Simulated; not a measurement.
# H2F4Na2, a composed functional: a self-consistent calculation at fixed positions

Program: an electronic-structure code (development build), plane waves with its own PAW datasets. The cell is strained, with displaced atoms. It was generated, and needn't be a real material.

## Input

Lengths are in Å, energies in eV and positions fractional. Keys for the starting density, mixing and convergence are left out.

```yaml
crystal:
  lattice:
    - [5.061726, 2.932123, 0.006419]
    - [-1.684991, 2.928224, 0.001284]
    - [0.002263, -1.948884, 4.464586]
  atoms:
    - { symbol: H, position: [0.252069, 0.778674, 0.504623] }
    - { symbol: H, position: [0.739632, 0.24787, 0.488329] }
    - { symbol: F, position: [0.206006, 0.619564, 0.244972] }
    - { symbol: F, position: [0.708316, 0.095947, 0.23054] }
    - { symbol: F, position: [0.292989, 0.851988, 0.739251] }
    - { symbol: F, position: [0.793471, 0.365027, 0.73155] }
    - { symbol: Na, position: [0.003936, 0.005075, 0.005337] }
    - { symbol: Na, position: [0.496143, 0.486945, 0.999137] }
kpoints:
  mp_grid: { grid: [3, 6, 4], shift: [0.0, 0.5, 0.5] }
magnetization:
  spin_polarized: false
scf:
  occupations: { method: fermi_dirac }
  lower_state_search: "off"
hamiltonian:
  pseudopotentials: { kind: paw }
  xc: { exchange: { b88: 0.3, pbe: 0.7 }, correlation: lyp }
total_charge: 1
basis:
  ecutwfc: 420
```

## Result

- Free energy: -6252.3263 eV per cell, -781.5408 eV per atom (its zero depends on the PAW datasets)
- Energy extrapolated to zero smearing: -6252.1915 eV per cell
- Valence electrons: 47
- k-points at the start of the run: 36
- Spin: not polarised

Electrons near each atom are the smooth valence density's integral over a sphere (radii in Å: H 0.66, F 0.96, Na 1.40). The spheres may overlap, only waves up to 11 Å⁻¹ are summed, and the values aren't ionic charges.

| Atom | Electrons |
|---|---|
| H 1 | 0.99 |
| H 2 | 0.94 |
| F 3 | 6.65 |
| F 4 | 6.65 |
| F 5 | 6.70 |
| F 6 | 6.67 |
| Na 7 | 8.47 |
| Na 8 | 8.46 |

Long-wave Fourier components of the smooth valence density, as its integral over the cell times exp(-iG·r), in electrons:

| h k l | d, Å | Re | Im |
|---|---|---|---|
| 1 0 0 | 5.718 | 0.06 | -0.37 |
| 0 0 1 | 4.466 | 13.7 | -0.24 |
| 1 0 -1 | 3.947 | -0.26 | 0.27 |
| 1 0 1 | 3.207 | -0.11 | -0.45 |
| 0 1 0 | 3.161 | 0.28 | 0.16 |
| 0 1 -1 | 3.159 | 0.26 | 0.22 |
| 1 1 -1 | 2.861 | -6.28 | 0.21 |
| 2 0 0 | 2.859 | -5.91 | -0.01 |
| 1 -1 0 | 2.854 | -6.01 | 1.54 |
| 1 1 0 | 2.686 | 23.4 | 1.31 |
| 1 -1 1 | 2.679 | 23.7 | -0.61 |
| 2 0 -1 | 2.678 | 24.1 | -0.71 |
| 1 0 -2 | 2.247 | -1.22 | 0.28 |
| 0 1 1 | 2.235 | 0.69 | -1.60 |

This state isn't known to be the ground state.
